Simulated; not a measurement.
# F6YRb2K, r2SCAN: a self-consistent calculation at fixed positions

Program: an electronic-structure code (development build), plane waves with its own PAW datasets. The cell is a known structure type with other elements put in, then strained and with its atoms displaced. It was generated, and needn't be a real material.

## Input

Lengths are in Å, energies in eV and positions fractional. Keys for the starting density, mixing and convergence are left out.

```yaml
crystal:
  lattice:
    - [-0.063106, 4.570068, 4.437647]
    - [4.654336, -0.02553, 4.400072]
    - [4.66209, 4.540245, -0.033283]
  atoms:
    - { symbol: F, position: [0.78604, 0.220616, 0.212272] }
    - { symbol: F, position: [0.220058, 0.780815, 0.211721] }
    - { symbol: F, position: [0.222588, 0.785436, 0.766558] }
    - { symbol: F, position: [0.788075, 0.228964, 0.77134] }
    - { symbol: F, position: [0.220234, 0.219815, 0.786467] }
    - { symbol: F, position: [0.769122, 0.784382, 0.217123] }
    - { symbol: "Y", position: [0.00482, 0.001529, 0.993983] }
    - { symbol: Rb, position: [0.245013, 0.249512, 0.242929] }
    - { symbol: Rb, position: [0.764416, 0.732524, 0.754331] }
    - { symbol: K, position: [0.519987, 0.500637, 0.50184] }
kpoints:
  mp_grid: { grid: [4, 4, 4], shift: [0.5, 0.0, 0.0] }
magnetization:
  spin_polarized: false
scf:
  occupations: { method: fermi_dirac }
  lower_state_search: "off"
hamiltonian:
  pseudopotentials: { kind: paw }
  xc: r2scan
basis:
  ecutwfc: 500
```

## Result

- Free energy: -16833.3457 eV per cell, -1683.3346 eV per atom (its zero depends on the PAW datasets)
- Energy extrapolated to zero smearing: -16833.3457 eV per cell
- Valence electrons: 80
- k-points at the start of the run: 32
- Spin: not polarised

Electrons near each atom are the smooth valence density's integral over a sphere (radii in Å: F 0.96, Y 1.40, Rb 1.40, K 1.40). The spheres may overlap, only waves up to 11 Å⁻¹ are summed, and the values aren't ionic charges.

| Atom | Electrons |
|---|---|
| F 1 | 6.77 |
| F 2 | 6.79 |
| F 3 | 6.76 |
| F 4 | 6.79 |
| F 5 | 6.82 |
| F 6 | 6.80 |
| Y 7 | 9.92 |
| Rb 8 | 7.44 |
| Rb 9 | 7.44 |
| K 10 | 7.92 |

Long-wave Fourier components of the smooth valence density, as its integral over the cell times exp(-iG·r), in electrons:

| h k l | d, Å | Re | Im |
|---|---|---|---|
| 1 0 0 | 5.316 | 9.35 | 0.56 |
| 0 0 1 | 5.271 | 9.06 | 0.63 |
| 0 1 0 | 5.258 | 7.79 | -0.23 |
| 1 1 1 | 5.220 | 7.74 | 1.02 |
| 0 1 1 | 4.689 | 16.0 | -1.31 |
| 1 0 1 | 4.568 | 16.0 | -0.12 |
| 1 1 0 | 4.435 | 15.6 | -3.03 |
| 1 -1 0 | 3.292 | 10.6 | -1.00 |
| 1 1 2 | 3.252 | 10.4 | -1.72 |
| 1 0 -1 | 3.247 | 10.3 | -1.75 |
| 1 2 1 | 3.197 | 9.92 | -0.36 |
| 2 1 1 | 3.183 | 9.92 | -1.78 |
| 0 1 -1 | 3.181 | 10.1 | 0.15 |
| 1 -1 -1 | 2.828 | -2.38 | 0.74 |

This state isn't known to be the ground state.
